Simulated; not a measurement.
# Rh, a composed functional: a self-consistent calculation at fixed positions

Program: an electronic-structure code (development build), plane waves with its own PAW datasets. The system is an isolated atom, molecule or cluster in a periodic box.

## Input

Lengths are in Å, energies in eV and positions fractional. Keys for the starting density, mixing and convergence are left out.

```yaml
crystal:
  lattice:
    - [10.243064, 0.0, 0.0]
    - [0.0, 9.966638, 0.0]
    - [0.0, 0.0, 10.296483]
  atoms:
    - { symbol: Rh, position: [0.5, 0.5, 0.5], spin: 3.0 }
kpoints:
  mp_grid: { grid: [1, 1, 1], shift: [0, 0, 0] }
magnetization:
  spin_polarized: true
scf:
  occupations: { method: fermi_dirac }
hamiltonian:
  pseudopotentials: { kind: paw }
  xc: { exchange: pbesol, correlation: pbesol, exx: { coeff: 0.225 } }
basis:
  ecutwfc: 420
```

## Result

- Free energy: -6350.9945 eV per cell, -6350.9945 eV per atom (its zero depends on the PAW datasets)
- Energy extrapolated to zero smearing: -6350.9945 eV per cell
- Valence electrons: 17
- k-points at the start of the run: 1
- Spin: collinear
- Total spin moment of the cell: about 3.0 μB

Electrons near each atom are the smooth valence density's integral over a sphere (radii in Å: Rh 1.40). The spheres may overlap, only waves up to 11 Å⁻¹ are summed, and the values aren't ionic charges. The spin moments are the program's own, from other spheres that don't overlap.

| Atom | Electrons | Spin moment, μB |
|---|---|---|
| Rh 1 | 15.59 | 3.00 |

Long-wave Fourier components of the smooth valence density, as its integral over the cell times exp(-iG·r), in electrons:

| h k l | d, Å | Re | Im |
|---|---|---|---|
| 0 0 1 | 10.296 | -16.2 | 0.00 |
| 1 0 0 | 10.243 | -16.2 | 0.00 |
| 0 1 0 | 9.967 | -16.2 | 0.00 |
| 1 0 1 | 7.262 | 15.5 | 0.00 |
| 1 0 -1 | 7.262 | 15.5 | 0.00 |
| 0 1 1 | 7.161 | 15.5 | 0.00 |
| 0 1 -1 | 7.161 | 15.5 | 0.00 |
| 1 1 0 | 7.143 | 15.5 | 0.00 |
| 1 -1 0 | 7.143 | 15.5 | 0.00 |
| 1 1 1 | 5.869 | -14.8 | 0.00 |
| 1 1 -1 | 5.869 | -14.8 | 0.00 |
| 1 -1 1 | 5.869 | -14.8 | 0.00 |
| 1 -1 -1 | 5.869 | -14.8 | 0.00 |
| 0 0 2 | 5.148 | 14.3 | 0.00 |

This state isn't known to be the ground state.
